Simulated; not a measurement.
# KAuSn3, r2SCAN: a self-consistent calculation at fixed positions

Program: an electronic-structure code (development build), plane waves with its own PAW datasets. The cell is a known structure type with other elements put in, at an estimated volume, with no exact symmetry. It was generated, and needn't be a real material.

## Input

Lengths are in Å, energies in eV and positions fractional. Keys for the starting density, mixing and convergence are left out.

```yaml
crystal:
  lattice:
    - [-0.0436526, 4.86672055, 0.04141048]
    - [4.6933792, -0.0436526, -0.00025143]
    - [2.32514295, 2.36550017, -5.35593893]
  atoms:
    - { symbol: K, position: [0.014826, 0.026305, 0.011199] }
    - { symbol: Au, position: [0.413144, 0.356869, 0.250192] }
    - { symbol: Sn, position: [0.601557, 0.610646, 0.810213] }
    - { symbol: Sn, position: [0.259147, 0.716883, 0.517358] }
    - { symbol: Sn, position: [0.769918, 0.184016, 0.531155] }
kpoints:
  mp_grid: { grid: [4, 4, 4], shift: [0.0, 0.0, 0.0] }
magnetization:
  spin_polarized: false
scf:
  occupations: { method: methfessel_paxton, width: 0.0499 }
  lower_state_search: "off"
hamiltonian:
  pseudopotentials: { kind: paw }
  xc: r2scan
basis:
  ecutwfc: 500
```

## Result

- Free energy: -32821.9347 eV per cell, -6564.3869 eV per atom (its zero depends on the PAW datasets)
- Energy extrapolated to zero smearing: -32821.9345 eV per cell
- Valence electrons: 70
- k-points at the start of the run: 36
- Spin: not polarised

Electrons near each atom are the smooth valence density's integral over a sphere (radii in Å: K 1.40, Au 1.40, Sn 1.40). The spheres may overlap, only waves up to 11 Å⁻¹ are summed, and the values aren't ionic charges.

| Atom | Electrons |
|---|---|
| K 1 | 7.89 |
| Au 2 | 18.10 |
| Sn 3 | 12.63 |
| Sn 4 | 12.32 |
| Sn 5 | 12.37 |

Long-wave Fourier components of the smooth valence density, as its integral over the cell times exp(-iG·r), in electrons:

| h k l | d, Å | Re | Im |
|---|---|---|---|
| 0 0 1 | 5.376 | -11.2 | -2.57 |
| 1 0 0 | 4.462 | -14.2 | -2.18 |
| 1 0 1 | 4.405 | -11.9 | 6.64 |
| 0 1 0 | 4.301 | -8.89 | -5.40 |
| 0 1 1 | 4.301 | -15.8 | 2.57 |
| 1 -1 0 | 3.409 | 10.2 | 3.46 |
| 1 1 1 | 3.347 | 8.89 | -5.85 |
| 1 0 -1 | 2.909 | 13.0 | -2.17 |
| 1 -1 -1 | 2.894 | 27.3 | 0.25 |
| 1 -1 1 | 2.864 | 16.4 | -11.2 |
| 1 0 2 | 2.862 | 17.4 | -3.72 |
| 1 1 0 | 2.857 | 23.0 | 5.69 |
| 0 1 -1 | 2.849 | 13.9 | -1.02 |
| 0 1 2 | 2.848 | 12.7 | -0.46 |

This state isn't known to be the ground state.
